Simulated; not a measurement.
# PrSiRh3, a composed functional: a self-consistent calculation at fixed positions

Program: an electronic-structure code (development build), plane waves with its own PAW datasets. The cell is a known structure type with other elements put in, at an estimated volume. It was generated, and needn't be a real material.

## Input

Lengths are in Å, energies in eV and positions fractional. Keys for the starting density, mixing and convergence are left out.

```yaml
crystal:
  lattice:
    - [4.41968, 0.0, 0.0]
    - [0.0, 4.41968, 0.0]
    - [0.0, 0.0, 4.41968]
  atoms:
    - { symbol: Pr, position: [0.0, 0.0, 0.0] }
    - { symbol: Si, position: [0.5, 0.5, 0.5] }
    - { symbol: Rh, position: [0.0, 0.5, 0.5] }
    - { symbol: Rh, position: [0.5, 0.0, 0.5] }
    - { symbol: Rh, position: [0.5, 0.5, 0.0] }
kpoints:
  mp_grid: { grid: [4, 4, 4], shift: [0.5, 0.5, 0.5] }
magnetization:
  spin_polarized: false
scf:
  occupations: { method: cold, width: 0.2231 }
  lower_state_search: "off"
hamiltonian:
  pseudopotentials: { kind: paw }
  xc: { exchange: pbe, correlation: pbe }
basis:
  ecutwfc: 420
```

## Result

- Free energy: -26781.1788 eV per cell, -5356.2358 eV per atom (its zero depends on the PAW datasets)
- Energy extrapolated to zero smearing: -26781.0902 eV per cell
- Valence electrons: 68
- k-points at the start of the run: 4
- Spin: not polarised

Electrons near each atom are the smooth valence density's integral over a sphere (radii in Å: Pr 1.40, Si 1.40, Rh 1.40). The spheres may overlap, only waves up to 11 Å⁻¹ are summed, and the values aren't ionic charges.

| Atom | Electrons |
|---|---|
| Pr 1 | 10.38 |
| Si 2 | 5.09 |
| Rh 3 | 16.48 |
| Rh 4 | 16.48 |
| Rh 5 | 16.48 |

Long-wave Fourier components of the smooth valence density, as its integral over the cell times exp(-iG·r), in electrons:

| h k l | d, Å | Re | Im |
|---|---|---|---|
| 0 0 1 | 4.420 | -7.38 | 0.00 |
| 0 1 0 | 4.420 | -7.38 | 0.00 |
| 1 0 0 | 4.420 | -7.38 | 0.00 |
| 0 1 1 | 3.125 | -4.02 | 0.00 |
| 0 1 -1 | 3.125 | -4.02 | 0.00 |
| 1 0 1 | 3.125 | -4.02 | 0.00 |
| 1 0 -1 | 3.125 | -4.02 | 0.00 |
| 1 1 0 | 3.125 | -4.02 | 0.00 |
| 1 -1 0 | 3.125 | -4.02 | 0.00 |
| 1 1 1 | 2.552 | 31.1 | 0.00 |
| 1 1 -1 | 2.552 | 31.1 | 0.00 |
| 1 -1 1 | 2.552 | 31.1 | 0.00 |
| 1 -1 -1 | 2.552 | 31.1 | 0.00 |
| 0 0 2 | 2.210 | 26.5 | 0.00 |

This state isn't known to be the ground state.
